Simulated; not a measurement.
# ZrCs2Cl6, BLYP: a self-consistent calculation at fixed positions

Program: an electronic-structure code (development build), plane waves with its own PAW datasets. The cell is a known structure type with other elements put in, at an estimated volume, with no exact symmetry. It was generated, and needn't be a real material.

## Input

Lengths are in Å, energies in eV and positions fractional. Keys for the starting density, mixing and convergence are left out.

```yaml
crystal:
  lattice:
    - [-0.08274114, 5.46718587, 5.49756029]
    - [5.28637301, -0.14112621, 5.55594536]
    - [5.11324824, 5.35244616, 0.03199856]
  atoms:
    - { symbol: Zr, position: [0.990419, 0.017468, 0.964467] }
    - { symbol: Cs, position: [0.226202, 0.270478, 0.267648] }
    - { symbol: Cs, position: [0.755663, 0.799229, 0.721862] }
    - { symbol: Cl, position: [0.793375, 0.223561, 0.261924] }
    - { symbol: Cl, position: [0.277539, 0.722008, 0.228859] }
    - { symbol: Cl, position: [0.248207, 0.779064, 0.729838] }
    - { symbol: Cl, position: [0.739855, 0.26877, 0.772333] }
    - { symbol: Cl, position: [0.228585, 0.245217, 0.814765] }
    - { symbol: Cl, position: [0.738664, 0.763509, 0.246186] }
kpoints:
  mp_grid: { grid: [3, 3, 3], shift: [0.0, 0.5, 0.0] }
magnetization:
  spin_polarized: false
scf:
  occupations: { method: fermi_dirac }
  lower_state_search: "off"
hamiltonian:
  pseudopotentials: { kind: paw }
  xc: blyp
basis:
  ecutwfc: 420
```

## Result

- Free energy: -22100.2884 eV per cell, -2455.5876 eV per atom (its zero depends on the PAW datasets)
- Energy extrapolated to zero smearing: -22100.2884 eV per cell
- Valence electrons: 72
- k-points at the start of the run: 14
- Spin: not polarised

Electrons near each atom are the smooth valence density's integral over a sphere (radii in Å: Zr 1.40, Cs 1.40, Cl 1.28). The spheres may overlap, only waves up to 11 Å⁻¹ are summed, and the values aren't ionic charges.

| Atom | Electrons |
|---|---|
| Zr 1 | 9.65 |
| Cs 2 | 6.67 |
| Cs 3 | 6.67 |
| Cl 4 | 6.18 |
| Cl 5 | 6.15 |
| Cl 6 | 6.19 |
| Cl 7 | 6.20 |
| Cl 8 | 6.18 |
| Cl 9 | 6.15 |

Long-wave Fourier components of the smooth valence density, as the integral over the cell of the density times exp(-iG·r), in electrons:

| h k l | d, Å | Re | Im |
|---|---|---|---|
| 0 1 0 | 6.389 | 11.8 | -1.29 |
| 1 0 0 | 6.297 | 11.5 | 0.46 |
| 1 1 1 | 6.166 | 8.50 | 1.66 |
| 0 0 1 | 6.115 | 10.3 | 1.22 |
| 1 1 0 | 5.510 | 8.60 | -1.25 |
| 1 0 1 | 5.476 | 7.34 | -0.06 |
| 0 1 1 | 5.236 | 7.62 | 0.91 |
| 0 1 -1 | 3.892 | 6.06 | -6.71 |
| 1 -1 0 | 3.878 | 7.23 | 6.81 |
| 2 1 1 | 3.876 | 6.10 | -0.21 |
| 1 2 1 | 3.828 | 5.92 | -0.05 |
| 1 0 -1 | 3.764 | 6.78 | -2.58 |
| 1 1 2 | 3.697 | 5.52 | 0.44 |
| 1 -1 1 | 3.344 | 11.2 | 1.71 |

This state isn't known to be the ground state.
